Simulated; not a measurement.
# Hg2I3, r2SCAN: a self-consistent calculation at fixed positions

Program: an electronic-structure code (development build), plane waves with its own PAW datasets. The cell is a crystal's, with a point defect. It was generated, and needn't be a real material.

## Input

Lengths are in Å, energies in eV and positions fractional. Keys for the starting density, mixing and convergence are left out.

```yaml
crystal:
  lattice:
    - [4.399887, -0.016396, 0.008975]
    - [-0.016396, 4.338347, -0.006119]
    - [0.025462, -0.01736, 12.419807]
  atoms:
    - { symbol: Hg, position: [0.967638, 0.042879, 0.985191] }
    - { symbol: Hg, position: [0.502174, 0.492987, 0.476397] }
    - { symbol: I, position: [0.02339, 0.448295, 0.150417] }
    - { symbol: I, position: [0.529198, 0.004399, 0.389313] }
    - { symbol: I, position: [0.515607, 0.956779, 0.858405] }
kpoints:
  mp_grid: { grid: [4, 4, 2], shift: [0.0, 0.0, 0.5] }
magnetization:
  spin_polarized: false
scf:
  occupations: { method: fermi_dirac }
  lower_state_search: "off"
hamiltonian:
  pseudopotentials: { kind: paw }
  xc: r2scan
basis:
  ecutwfc: 500
```

## Result

- Free energy: -50238.2771 eV per cell, -10047.6554 eV per atom (its zero depends on the PAW datasets)
- Energy extrapolated to zero smearing: -50238.2371 eV per cell
- Valence electrons: 91
- k-points at the start of the run: 16
- Spin: not polarised

Electrons near each atom are the smooth valence density's integral over a sphere (radii in Å: Hg 1.40, I 1.40). The spheres may overlap, only waves up to 11 Å⁻¹ are summed, and the values aren't ionic charges.

| Atom | Electrons |
|---|---|
| Hg 1 | 18.59 |
| Hg 2 | 18.86 |
| I 3 | 15.07 |
| I 4 | 15.34 |
| I 5 | 15.12 |

Long-wave Fourier components of the smooth valence density, as its integral over the cell times exp(-iG·r), in electrons:

| h k l | d, Å | Re | Im |
|---|---|---|---|
| 0 0 1 | 12.420 | 7.51 | -12.1 |
| 0 0 2 | 6.210 | 29.1 | 23.2 |
| 1 0 0 | 4.400 | -13.3 | 5.15 |
| 0 1 0 | 4.338 | 12.4 | -5.93 |
| 1 0 1 | 4.152 | 37.8 | -7.54 |
| 1 0 -1 | 4.142 | 40.2 | 9.15 |
| 0 0 3 | 4.140 | -16.3 | -11.4 |
| 0 1 -1 | 4.099 | 26.4 | -17.9 |
| 0 1 1 | 4.092 | 14.8 | 11.2 |
| 1 0 2 | 3.597 | -8.59 | -31.3 |
| 1 0 -2 | 3.583 | 2.19 | 38.5 |
| 0 1 -2 | 3.561 | 8.42 | -34.8 |
| 0 1 2 | 3.552 | -2.21 | 27.2 |
| 0 0 4 | 3.105 | -5.04 | 17.6 |

This state isn't known to be the ground state.
